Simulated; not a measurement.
# Ti2Ge4, HSE06: a self-consistent calculation at fixed positions

Program: an electronic-structure code (development build), plane waves with its own PAW datasets. The cell is strained, with displaced atoms. It was generated, and needn't be a real material.

## Input

Lengths are in Å, energies in eV and positions fractional. Keys for the starting density, mixing and convergence are left out.

```yaml
crystal:
  lattice:
    - [0.077973, 2.692353, 4.37492]
    - [-0.135581, -2.514587, 4.270875]
    - [4.596679, 2.791635, 0.022313]
  atoms:
    - { symbol: Ti, position: [0.994879, 0.011106, 0.055261] }
    - { symbol: Ti, position: [0.181197, 0.260682, 0.554177] }
    - { symbol: Ge, position: [0.665479, 0.31891, 0.68622] }
    - { symbol: Ge, position: [0.356174, 0.621159, 0.330317] }
    - { symbol: Ge, position: [0.64115, 0.903683, 0.804258] }
    - { symbol: Ge, position: [0.893547, 0.593146, 0.18865] }
kpoints:
  mp_grid: { grid: [3, 3, 2], shift: [0, 0, 0] }
magnetization:
  spin_polarized: false
scf:
  occupations: { method: fermi_dirac, width: 0.0322 }
hamiltonian:
  pseudopotentials: { kind: paw }
  xc: hse06
basis:
  ecutwfc: 420
```

## Result

The hybrid ran on the mesh above. Its free energy and density were then corrected to a 5×5×4 mesh, by adding the change that a PBE run showed between the two meshes.

- Free energy: -22182.5021 eV per cell, -3697.0837 eV per atom (its zero depends on the PAW datasets)
- Valence electrons: 80
- k-points at the start of the run: 10
- Spin: not polarised

Electrons near each atom are the smooth valence density's integral over a sphere (radii in Å: Ti 1.40, Ge 1.40). The spheres may overlap, only waves up to 11 Å⁻¹ are summed, and the values aren't ionic charges.

| Atom | Electrons |
|---|---|
| Ti 1 | 10.85 |
| Ti 2 | 10.91 |
| Ge 3 | 13.16 |
| Ge 4 | 13.02 |
| Ge 5 | 13.09 |
| Ge 6 | 13.09 |

Long-wave Fourier components of the smooth valence density, as its integral over the cell times exp(-iG·r), in electrons:

| h k l | d, Å | Re | Im |
|---|---|---|---|
| 0 0 1 | 4.478 | -1.91 | 0.65 |
| 1 1 0 | 4.320 | 0.93 | 1.28 |
| 1 0 1 | 4.153 | -4.21 | -1.86 |
| 0 1 -1 | 4.054 | -4.36 | -4.37 |
| 1 0 0 | 3.943 | 1.72 | 8.61 |
| 0 1 0 | 3.812 | -4.62 | 0.66 |
| 1 1 -1 | 3.134 | 0.30 | 6.08 |
| 1 1 1 | 3.085 | -4.16 | -2.33 |
| 1 -1 1 | 2.595 | -0.69 | -6.23 |
| 1 0 2 | 2.570 | 19.6 | -30.6 |
| 0 1 -2 | 2.560 | 24.9 | -13.4 |
| 2 1 1 | 2.482 | 0.31 | -3.34 |
| 2 1 0 | 2.447 | -10.4 | -10.0 |
| 1 0 -1 | 2.422 | 20.0 | 21.5 |

This state isn't known to be the ground state.
